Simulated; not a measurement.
# PtMnSe, r2SCAN +U: a self-consistent calculation at fixed positions

Program: an electronic-structure code (development build), plane waves with its own PAW datasets. The cell is a known structure type with other elements put in, then strained and with its atoms displaced. It was generated, and needn't be a real material.

## Input

Lengths are in Å, energies in eV and positions fractional. Keys for the starting density, mixing and convergence are left out.

```yaml
crystal:
  lattice:
    - [-0.096002, 3.070517, 2.981454]
    - [3.062941, -0.066497, 2.95195]
    - [3.057557, 3.035629, -0.061113]
  atoms:
    - { symbol: Pt, position: [0.246137, 0.248587, 0.236827] }
    - { symbol: Mn, position: [0.005152, 0.96321, 0.992088] }
    - { symbol: Se, position: [0.524481, 0.467945, 0.510683] }
kpoints:
  mp_grid: { grid: [5, 5, 5], shift: [0.0, 0.0, 0.5] }
magnetization:
  spin_polarized: false
scf:
  occupations: { method: fermi_dirac, width: 0.0242 }
  lower_state_search: "off"
hamiltonian:
  pseudopotentials: { kind: paw }
  xc: r2scan
  hubbard:
    projectors: all-electron-ortho-atomic
    sites: [{ species: Mn, l: d, u: 2.61, j: 0.79 }]
basis:
  ecutwfc: 500
```

## Result

- Free energy: -21914.9719 eV per cell, -7304.9906 eV per atom (its zero depends on the PAW datasets)
- Energy extrapolated to zero smearing: -21914.9687 eV per cell
- Valence electrons: 49
- k-points at the start of the run: 63
- Spin: not polarised

Electrons near each atom are the smooth valence density's integral over a sphere (radii in Å: Pt 1.40, Mn 1.40, Se 1.40). The spheres may overlap, only waves up to 11 Å⁻¹ are summed, and the values aren't ionic charges.

| Atom | Electrons |
|---|---|
| Pt 1 | 17.11 |
| Mn 2 | 14.19 |
| Se 3 | 15.01 |

Eigenvalues of the Hubbard occupation matrices (for one spin):

- Mn 2 3d: 0.14 0.15 0.74 0.92 0.94

Long-wave Fourier components of the smooth valence density, as its integral over the cell times exp(-iG·r), in electrons:

| h k l | d, Å | Re | Im |
|---|---|---|---|
| 1 0 0 | 3.597 | -0.09 | -11.1 |
| 0 1 0 | 3.551 | -0.50 | -12.3 |
| 0 0 1 | 3.546 | 0.50 | -11.1 |
| 1 1 1 | 3.451 | -2.27 | 15.1 |
| 0 1 1 | 3.106 | 9.97 | 3.37 |
| 1 0 1 | 3.085 | 10.2 | -3.44 |
| 1 1 0 | 2.996 | 10.1 | 2.21 |
| 1 -1 0 | 2.226 | 23.7 | -5.01 |
| 1 0 -1 | 2.189 | 24.1 | -1.84 |
| 0 1 -1 | 2.161 | 23.2 | 3.12 |
| 1 1 2 | 2.154 | 23.1 | 3.11 |
| 2 1 1 | 2.138 | 23.1 | 1.31 |
| 1 2 1 | 2.125 | 22.2 | 6.06 |
| 1 -1 -1 | 1.897 | 0.10 | 5.58 |

A later search on this cell and these settings reached a state 1.2 meV per atom lower, so the state above isn't the ground state.
